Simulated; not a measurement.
# Ge, a composed functional: a self-consistent calculation at fixed positions

Program: an electronic-structure code (development build), plane waves with its own PAW datasets. The system is an isolated atom, molecule or cluster in a periodic box.

## Input

Lengths are in Å, energies in eV and positions fractional. Keys for the starting density, mixing and convergence are left out.

```yaml
crystal:
  lattice:
    - [10.998968, 0.0, 0.0]
    - [0.0, 9.360346, 0.0]
    - [0.0, 0.0, 11.784996]
  atoms:
    - { symbol: Ge, position: [0.745937, 0.972984, 0.443031] }
kpoints:
  mp_grid: { grid: [1, 1, 1], shift: [0.0, 0.0, 0.0] }
magnetization:
  spin_polarized: false
scf:
  occupations: { method: fermi_dirac }
  lower_state_search: "off"
hamiltonian:
  pseudopotentials: { kind: paw }
  xc: { exchange: r2scan, correlation: pbe }
basis:
  ecutwfc: 500
```

## Result

- Free energy: -4297.2399 eV per cell, -4297.2399 eV per atom (its zero depends on the PAW datasets)
- Energy extrapolated to zero smearing: -4297.0491 eV per cell
- Valence electrons: 14
- k-points at the start of the run: 1
- Spin: not polarised

Electrons near each atom are the smooth valence density's integral over a sphere (radii in Å: Ge 1.40). The spheres may overlap, only waves up to 11 Å⁻¹ are summed, and the values aren't ionic charges.

| Atom | Electrons |
|---|---|
| Ge 1 | 12.32 |

Long-wave Fourier components of the smooth valence density, as its integral over the cell times exp(-iG·r), in electrons:

| h k l | d, Å | Re | Im |
|---|---|---|---|
| 0 0 1 | 11.785 | -12.7 | -4.74 |
| 1 0 0 | 10.999 | -0.34 | 13.5 |
| 0 1 0 | 9.360 | 13.1 | 2.24 |
| 1 0 1 | 8.041 | 4.88 | -12.1 |
| 1 0 -1 | 8.041 | -4.26 | -12.3 |
| 0 1 1 | 7.330 | -11.1 | -6.48 |
| 0 1 -1 | 7.330 | -12.6 | 2.41 |
| 1 1 0 | 7.128 | -2.49 | 12.6 |
| 1 -1 0 | 7.128 | 1.84 | 12.7 |
| 1 1 1 | 6.099 | 6.54 | -10.6 |
| 1 1 -1 | 6.099 | -2.02 | -12.3 |
| 1 -1 1 | 6.099 | 2.64 | -12.2 |
| 1 -1 -1 | 6.099 | -5.99 | -10.9 |
| 0 0 2 | 5.893 | 9.31 | 8.10 |

This state isn't known to be the ground state.
